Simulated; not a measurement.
# PrAs, PBE: a self-consistent calculation at fixed positions

Program: an electronic-structure code (development build), plane waves with its own PAW datasets. The cell is a known structure type with other elements put in, then strained and with its atoms displaced. It was generated, and needn't be a real material.

## Input

Lengths are in Å, energies in eV and positions fractional. Keys for the starting density, mixing and convergence are left out.

```yaml
crystal:
  lattice:
    - [-0.087455, 2.995193, 2.960652]
    - [2.895771, -0.005732, 2.87893]
    - [2.878509, 2.896209, 0.01153]
  atoms:
    - { symbol: Pr, position: [0.012713, 0.021459, 0.031584] }
    - { symbol: As, position: [0.465449, 0.44696, 0.52738] }
kpoints:
  mp_grid: { grid: [5, 5, 5], shift: [0.0, 0.0, 0.5] }
magnetization:
  spin_polarized: false
scf:
  occupations: { method: fermi_dirac }
  lower_state_search: "off"
hamiltonian:
  pseudopotentials: { kind: paw }
  xc: pbe
basis:
  ecutwfc: 420
```

## Result

- Free energy: -11792.4831 eV per cell, -5896.2416 eV per atom (its zero depends on the PAW datasets)
- Energy extrapolated to zero smearing: -11792.2678 eV per cell
- Valence electrons: 28
- k-points at the start of the run: 63
- Spin: not polarised

Electrons near each atom are the smooth valence density's integral over a sphere (radii in Å: Pr 1.40, As 1.40). The spheres may overlap, only waves up to 11 Å⁻¹ are summed, and the values aren't ionic charges.

| Atom | Electrons |
|---|---|
| Pr 1 | 10.54 |
| As 2 | 14.34 |

Long-wave Fourier components of the smooth valence density, as its integral over the cell times exp(-iG·r), in electrons:

| h k l | d, Å | Re | Im |
|---|---|---|---|
| 1 0 0 | 3.487 | -4.10 | -2.95 |
| 0 1 0 | 3.360 | -3.85 | -4.45 |
| 1 1 1 | 3.352 | -4.17 | -6.66 |
| 0 0 1 | 3.335 | -4.36 | 0.59 |
| 1 0 1 | 2.946 | 15.2 | -1.03 |
| 0 1 1 | 2.929 | 14.9 | -0.14 |
| 1 1 0 | 2.912 | 13.6 | 4.08 |
| 1 -1 0 | 2.115 | 10.3 | -0.72 |
| 2 1 1 | 2.104 | 8.64 | 2.89 |
| 1 0 -1 | 2.090 | 9.55 | 3.14 |
| 1 2 1 | 2.042 | 7.68 | 3.41 |
| 1 1 2 | 2.042 | 9.22 | 0.02 |
| 0 1 -1 | 2.040 | 8.87 | 3.67 |
| 2 0 1 | 1.811 | -4.54 | -2.27 |

This state isn't known to be the ground state.
